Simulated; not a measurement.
# Na2F2Hg, PBE: a self-consistent calculation at fixed positions

Program: an electronic-structure code (development build), plane waves with its own PAW datasets. The cell is a known structure type with other elements put in, then strained and with its atoms displaced. It was generated, and needn't be a real material.

## Input

Lengths are in Å, energies in eV and positions fractional. Keys for the starting density, mixing and convergence are left out.

```yaml
crystal:
  lattice:
    - [0.013046, 3.520848, -0.012214]
    - [3.534396, 0.013046, -0.018052]
    - [1.808876, 1.790733, -6.564135]
  atoms:
    - { symbol: Na, position: [0.302963, 0.386169, 0.310132] }
    - { symbol: Na, position: [0.717895, 0.693443, 0.628593] }
    - { symbol: F, position: [0.114692, 0.092114, 0.706993] }
    - { symbol: F, position: [0.903466, 0.831808, 0.292614] }
    - { symbol: Hg, position: [0.046396, 0.075581, 0.932562] }
kpoints:
  mp_grid: { grid: [5, 5, 3], shift: [0.0, 0.0, 0.5] }
magnetization:
  spin_polarized: false
scf:
  occupations: { method: fermi_dirac, width: 0.0121 }
  lower_state_search: "off"
hamiltonian:
  pseudopotentials: { kind: paw }
  xc: pbe
basis:
  ecutwfc: 420
```

## Result

- Free energy: -18397.1753 eV per cell, -3679.4351 eV per atom (its zero depends on the PAW datasets)
- Energy extrapolated to zero smearing: -18397.1750 eV per cell
- Valence electrons: 52
- k-points at the start of the run: 38
- Spin: not polarised

Electrons near each atom are the smooth valence density's integral over a sphere (radii in Å: Na 1.40, F 0.96, Hg 1.40). The spheres may overlap, only waves up to 11 Å⁻¹ are summed, and the values aren't ionic charges.

| Atom | Electrons |
|---|---|
| Na 1 | 8.38 |
| Na 2 | 8.42 |
| F 3 | 7.39 |
| F 4 | 6.69 |
| Hg 5 | 20.22 |

Long-wave Fourier components of the smooth valence density, as its integral over the cell times exp(-iG·r), in electrons:

| h k l | d, Å | Re | Im |
|---|---|---|---|
| 0 0 1 | 6.549 | 4.20 | 5.49 |
| 0 1 1 | 3.421 | 14.1 | 0.86 |
| 1 0 1 | 3.406 | 8.66 | 0.23 |
| 0 1 0 | 3.403 | 12.1 | -2.39 |
| 1 0 0 | 3.394 | 18.5 | -4.16 |
| 0 0 2 | 3.274 | -6.13 | 7.93 |
| 0 1 2 | 2.761 | 13.5 | 3.39 |
| 1 0 2 | 2.750 | 11.5 | 10.6 |
| 0 1 -1 | 2.733 | 9.64 | -16.6 |
| 1 0 -1 | 2.731 | 12.0 | -10.1 |
| 1 1 1 | 2.503 | 30.9 | -3.33 |
| 1 -1 0 | 2.485 | 30.7 | 1.18 |
| 1 1 2 | 2.348 | -0.83 | -0.60 |
| 1 1 0 | 2.329 | 0.46 | -4.17 |

This state isn't known to be the ground state.
